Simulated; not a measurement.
# Be2Ge, r2SCAN: a self-consistent calculation at fixed positions

Program: an electronic-structure code (development build), plane waves with its own PAW datasets. The cell is a known structure type with other elements put in, at an estimated volume. It was generated, and needn't be a real material.

## Input

Lengths are in Å, energies in eV and positions fractional. Keys for the starting density, mixing and convergence are left out.

```yaml
crystal:
  lattice:
    - [0.0, 2.445921, 2.445921]
    - [2.445921, 0.0, 2.445921]
    - [2.445921, 2.445921, 0.0]
  atoms:
    - { symbol: Be, position: [0.25, 0.25, 0.25] }
    - { symbol: Be, position: [0.75, 0.75, 0.75] }
    - { symbol: Ge, position: [0.0, 0.0, 0.0] }
kpoints:
  mp_grid: { grid: [6, 6, 6], shift: [0.0, 0.0, 0.0] }
magnetization:
  spin_polarized: false
scf:
  occupations: { method: fermi_dirac }
  lower_state_search: "off"
hamiltonian:
  pseudopotentials: { kind: paw }
  xc: r2scan
basis:
  ecutwfc: 500
```

## Result

- Free energy: -4487.8801 eV per cell, -1495.9600 eV per atom (its zero depends on the PAW datasets)
- Energy extrapolated to zero smearing: -4487.8780 eV per cell
- Valence electrons: 18
- k-points at the start of the run: 16
- Spin: not polarised

Electrons near each atom are the smooth valence density's integral over a sphere (radii in Å: Be 1.31, Ge 1.40). The spheres may overlap, only waves up to 11 Å⁻¹ are summed, and the values aren't ionic charges.

| Atom | Electrons |
|---|---|
| Be 1 | 2.73 |
| Be 2 | 2.73 |
| Ge 3 | 14.05 |

Long-wave Fourier components of the smooth valence density, as its integral over the cell times exp(-iG·r), in electrons:

| h k l | d, Å | Re | Im |
|---|---|---|---|
| 0 0 1 | 2.824 | 9.45 | 0.00 |
| 0 1 0 | 2.824 | 9.45 | 0.00 |
| 1 0 0 | 2.824 | 9.45 | 0.00 |
| 1 1 1 | 2.824 | 9.45 | 0.00 |
| 0 1 1 | 2.446 | 7.94 | 0.00 |
| 1 0 1 | 2.446 | 7.94 | 0.00 |
| 1 1 0 | 2.446 | 7.94 | 0.00 |
| 1 2 1 | 1.730 | 6.30 | 0.00 |
| 2 1 1 | 1.730 | 6.30 | 0.00 |
| 0 1 -1 | 1.730 | 6.30 | 0.00 |
| 1 0 -1 | 1.730 | 6.30 | 0.00 |
| 1 1 2 | 1.730 | 6.30 | 0.00 |
| 1 -1 0 | 1.730 | 6.30 | 0.00 |
| 0 1 2 | 1.475 | 5.41 | 0.00 |

This state isn't known to be the ground state.
